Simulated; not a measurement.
# O6Ge2Fe2, r2SCAN: a self-consistent calculation at fixed positions

Program: an electronic-structure code (development build), plane waves with its own PAW datasets. The cell is a known structure type with other elements put in, at an estimated volume. It was generated, and needn't be a real material.

## Input

Lengths are in Å, energies in eV and positions fractional. Keys for the starting density, mixing and convergence are left out.

```yaml
crystal:
  lattice:
    - [4.78766599, 0.0, 0.0]
    - [0.0, 8.43462964, 0.0]
    - [0.0, 0.0, 2.935664]
  atoms:
    - { symbol: O, position: [0.2836, 0.083, 0.5] }
    - { symbol: O, position: [0.7164, 0.917, 0.5] }
    - { symbol: O, position: [0.2836, 0.417, 0.5] }
    - { symbol: O, position: [0.7164, 0.583, 0.5] }
    - { symbol: Ge, position: [0.0744, 0.25, 0.5] }
    - { symbol: Ge, position: [0.9256, 0.75, 0.5] }
    - { symbol: O, position: [0.864, 0.25, 0.0] }
    - { symbol: O, position: [0.136, 0.75, 0.0] }
    - { symbol: Fe, position: [0.5, 0.0, 0.0] }
    - { symbol: Fe, position: [0.5, 0.5, 0.0] }
kpoints:
  mp_grid: { grid: [4, 2, 6], shift: [0.5, 0.5, 0.0] }
magnetization:
  spin_polarized: false
scf:
  occupations: { method: fermi_dirac }
  lower_state_search: "off"
hamiltonian:
  pseudopotentials: { kind: paw }
  xc: r2scan
basis:
  ecutwfc: 500
```

## Result

- Free energy: -20984.8563 eV per cell, -2098.4856 eV per atom (its zero depends on the PAW datasets)
- Energy extrapolated to zero smearing: -20984.7561 eV per cell
- Valence electrons: 96
- k-points at the start of the run: 8
- Spin: not polarised

Electrons near each atom are the smooth valence density's integral over a sphere (radii in Å: O 0.95, Ge 1.40, Fe 1.40). The spheres may overlap, only waves up to 11 Å⁻¹ are summed, and the values aren't ionic charges.

| Atom | Electrons |
|---|---|
| O 1 | 5.86 |
| O 2 | 5.86 |
| O 3 | 5.86 |
| O 4 | 5.86 |
| Ge 5 | 14.99 |
| Ge 6 | 14.99 |
| O 7 | 5.79 |
| O 8 | 5.79 |
| Fe 9 | 16.12 |
| Fe 10 | 16.12 |

Long-wave Fourier components of the smooth valence density, as the integral over the cell of the density times exp(-iG·r), in electrons:

| h k l | d, Å | Re | Im |
|---|---|---|---|
| 1 0 0 | 4.788 | -4.30 | 0.00 |
| 0 2 0 | 4.217 | 4.52 | 0.00 |
| 1 1 0 | 4.164 | -12.3 | 0.00 |
| 1 -1 0 | 4.164 | 12.3 | 0.00 |
| 1 2 0 | 3.165 | -48.6 | 0.00 |
| 1 -2 0 | 3.165 | -48.6 | 0.00 |
| 0 0 1 | 2.936 | -5.27 | 0.00 |
| 1 0 1 | 2.503 | -27.1 | 0.00 |
| 1 0 -1 | 2.503 | -27.1 | 0.00 |
| 1 3 0 | 2.424 | -13.3 | 0.00 |
| 1 -3 0 | 2.424 | 13.3 | 0.00 |
| 0 2 1 | 2.409 | 21.3 | 0.00 |
| 0 2 -1 | 2.409 | 21.3 | 0.00 |
| 1 1 1 | 2.399 | 20.6 | 0.00 |

This state isn't known to be the ground state. Spin polarisation was switched off, and a magnetic state may lie much lower.
